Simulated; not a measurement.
# CeSb, r2SCAN: a self-consistent calculation at fixed positions

Program: an electronic-structure code (development build), plane waves with its own PAW datasets. The cell is a known structure type with other elements put in, at an estimated volume. It was generated, and needn't be a real material.

## Input

Lengths are in Å, energies in eV and positions fractional. Keys for the starting density, mixing and convergence are left out.

```yaml
crystal:
  lattice:
    - [0.0, 3.167733, 3.167733]
    - [3.167733, 0.0, 3.167733]
    - [3.167733, 3.167733, 0.0]
  atoms:
    - { symbol: Ce, position: [0.0, 0.0, 0.0] }
    - { symbol: Sb, position: [0.5, 0.5, 0.5] }
kpoints:
  mp_grid: { grid: [5, 5, 5], shift: [0.0, 0.0, 0.0] }
magnetization:
  spin_polarized: false
scf:
  occupations: { method: fermi_dirac, width: 0.0412 }
  lower_state_search: standard
hamiltonian:
  pseudopotentials: { kind: paw }
  xc: r2scan
basis:
  ecutwfc: 500
```

## Result

- Free energy: -13091.2295 eV per cell, -6545.6148 eV per atom (its zero depends on the PAW datasets)
- Energy extrapolated to zero smearing: -13091.2085 eV per cell
- Valence electrons: 27
- k-points at the start of the run: 10
- Spin: not polarised

Electrons near each atom are the smooth valence density's integral over a sphere (radii in Å: Ce 1.40, Sb 1.40). The spheres may overlap, only waves up to 11 Å⁻¹ are summed, and the values aren't ionic charges.

| Atom | Electrons |
|---|---|
| Ce 1 | 9.25 |
| Sb 2 | 13.32 |

Long-wave Fourier components of the smooth valence density, as its integral over the cell times exp(-iG·r), in electrons:

| h k l | d, Å | Re | Im |
|---|---|---|---|
| 0 0 1 | 3.658 | -4.37 | 0.00 |
| 0 1 0 | 3.658 | -4.37 | 0.00 |
| 1 0 0 | 3.658 | -4.37 | 0.00 |
| 1 1 1 | 3.658 | -4.37 | 0.00 |
| 0 1 1 | 3.168 | 14.2 | 0.00 |
| 1 0 1 | 3.168 | 14.2 | 0.00 |
| 1 1 0 | 3.168 | 14.2 | 0.00 |
| 0 1 -1 | 2.240 | 8.96 | 0.00 |
| 1 0 -1 | 2.240 | 8.96 | 0.00 |
| 1 1 2 | 2.240 | 8.96 | 0.00 |
| 1 2 1 | 2.240 | 8.96 | 0.00 |
| 1 -1 0 | 2.240 | 8.96 | 0.00 |
| 2 1 1 | 2.240 | 8.96 | 0.00 |
| 0 1 2 | 1.910 | -4.22 | 0.00 |

This state isn't known to be the ground state.
